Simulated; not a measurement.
# K4NBr2, B3LYP: a self-consistent calculation at fixed positions

Program: an electronic-structure code (development build), plane waves with its own PAW datasets. The cell is a known structure type with other elements put in, then strained and with its atoms displaced. It was generated, and needn't be a real material.

## Input

Lengths are in Å, energies in eV and positions fractional. Keys for the starting density, mixing and convergence are left out.

```yaml
crystal:
  lattice:
    - [0.06542, 5.076438, 0.029677]
    - [5.253735, 0.06542, -0.103267]
    - [2.825437, 2.523264, -7.991809]
  atoms:
    - { symbol: K, position: [0.460582, 0.979095, 0.006404] }
    - { symbol: K, position: [0.006817, 0.486507, 0.997085] }
    - { symbol: K, position: [0.160517, 0.230374, 0.690866] }
    - { symbol: K, position: [0.872011, 0.839011, 0.304264] }
    - { symbol: "N", position: [0.031324, 0.986207, 0.992823] }
    - { symbol: Br, position: [0.361715, 0.377458, 0.269718] }
    - { symbol: Br, position: [0.618452, 0.633765, 0.697657] }
kpoints:
  mp_grid: { grid: [2, 2, 1], shift: [0, 0, 0] }
magnetization:
  spin_polarized: false
scf:
  occupations: { method: fermi_dirac }
hamiltonian:
  pseudopotentials: { kind: paw }
  xc: b3lyp
basis:
  ecutwfc: 420
```

## Result

The hybrid ran on the mesh above. Its free energy and density were then corrected to a 4×4×3 mesh, by adding the change that a BLYP run showed between the two meshes.

- Free energy: -12153.6211 eV per cell, -1736.2316 eV per atom (its zero depends on the PAW datasets)
- Valence electrons: 55
- k-points at the start of the run: 4
- Spin: not polarised

Electrons near each atom are the smooth valence density's integral over a sphere (radii in Å: K 1.40, N 1.02, Br 1.40). The spheres may overlap, only waves up to 11 Å⁻¹ are summed, and the values aren't ionic charges.

| Atom | Electrons |
|---|---|
| K 1 | 8.01 |
| K 2 | 7.92 |
| K 3 | 7.91 |
| K 4 | 7.89 |
| N 5 | 4.64 |
| Br 6 | 6.11 |
| Br 7 | 6.11 |

Long-wave Fourier components of the smooth valence density, as its integral over the cell times exp(-iG·r), in electrons:

| h k l | d, Å | Re | Im |
|---|---|---|---|
| 0 0 1 | 7.950 | 12.7 | -0.31 |
| 0 1 1 | 5.046 | 9.48 | -2.00 |
| 0 1 0 | 4.925 | 1.97 | -0.01 |
| 1 0 0 | 4.852 | 6.22 | -4.21 |
| 1 0 1 | 4.817 | 6.50 | -3.83 |
| 0 0 2 | 3.975 | -0.20 | -1.80 |
| 0 1 2 | 3.808 | 1.62 | 3.62 |
| 1 1 1 | 3.696 | 11.7 | -5.05 |
| 1 0 -1 | 3.689 | 0.01 | -1.98 |
| 0 1 -1 | 3.656 | -0.66 | 2.60 |
| 1 0 2 | 3.643 | -0.10 | 1.36 |
| 1 -1 0 | 3.603 | 11.2 | 0.98 |
| 1 1 2 | 3.377 | -11.4 | -2.32 |
| 1 -1 -1 | 3.328 | -9.24 | -1.33 |

This state isn't known to be the ground state.
